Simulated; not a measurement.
# Pr2Ir4, r2SCAN: a self-consistent calculation at fixed positions

Program: an electronic-structure code (development build), plane waves with its own PAW datasets. The cell is disordered. It was generated, and needn't be a real material.

## Input

Lengths are in Å, energies in eV and positions fractional. Keys for the starting density, mixing and convergence are left out.

```yaml
crystal:
  lattice:
    - [4.500098, -0.518543, 0.459327]
    - [0.000821, 4.637324, -0.889353]
    - [-0.044677, 0.202985, 5.305038]
  atoms:
    - { symbol: Pr, position: [0.475946, 0.038312, 0.137753] }
    - { symbol: Pr, position: [0.928597, 0.649208, 0.818869] }
    - { symbol: Ir, position: [0.093249, 0.576093, 0.291647] }
    - { symbol: Ir, position: [0.404659, 0.362361, 0.613948] }
    - { symbol: Ir, position: [0.487043, 0.873035, 0.614777] }
    - { symbol: Ir, position: [0.946825, 0.117332, 0.446724] }
kpoints:
  mp_grid: { grid: [4, 4, 4], shift: [0.0, 0.5, 0.0] }
magnetization:
  spin_polarized: false
scf:
  occupations: { method: fermi_dirac, width: 0.0529 }
  lower_state_search: standard
hamiltonian:
  pseudopotentials: { kind: paw }
  xc: r2scan
basis:
  ecutwfc: 500
```

## Result

- Free energy: -61689.3632 eV per cell, -10281.5605 eV per atom (its zero depends on the PAW datasets)
- Energy extrapolated to zero smearing: -61689.2895 eV per cell
- Valence electrons: 94
- k-points at the start of the run: 32
- Spin: not polarised

Electrons near each atom are the smooth valence density's integral over a sphere (radii in Å: Pr 1.40, Ir 1.40). The spheres may overlap, only waves up to 11 Å⁻¹ are summed, and the values aren't ionic charges.

| Atom | Electrons |
|---|---|
| Pr 1 | 10.79 |
| Pr 2 | 10.84 |
| Ir 3 | 16.28 |
| Ir 4 | 16.61 |
| Ir 5 | 16.69 |
| Ir 6 | 16.52 |

Long-wave Fourier components of the smooth valence density, as the integral over the cell of the density times exp(-iG·r), in electrons:

| h k l | d, Å | Re | Im |
|---|---|---|---|
| 0 0 1 | 5.236 | -28.1 | 1.68 |
| 0 1 0 | 4.635 | 1.98 | 1.57 |
| 1 0 0 | 4.503 | -1.34 | -9.16 |
| 0 1 -1 | 3.742 | 0.45 | 9.56 |
| 1 0 1 | 3.538 | -2.34 | -11.7 |
| 1 -1 0 | 3.441 | -10.9 | 6.41 |
| 1 0 -1 | 3.302 | 4.50 | 19.2 |
| 0 1 1 | 3.251 | -6.05 | 6.08 |
| 1 -1 1 | 3.110 | -2.82 | -2.83 |
| 1 1 0 | 3.053 | -11.8 | 10.4 |
| 1 1 -1 | 2.691 | -11.2 | 2.93 |
| 1 -1 -1 | 2.687 | -10.3 | -24.0 |
| 0 0 2 | 2.618 | -2.40 | -8.31 |
| 1 1 1 | 2.587 | -4.05 | -0.99 |

This state isn't known to be the ground state. Spin polarisation was switched off, and a magnetic state may lie much lower.
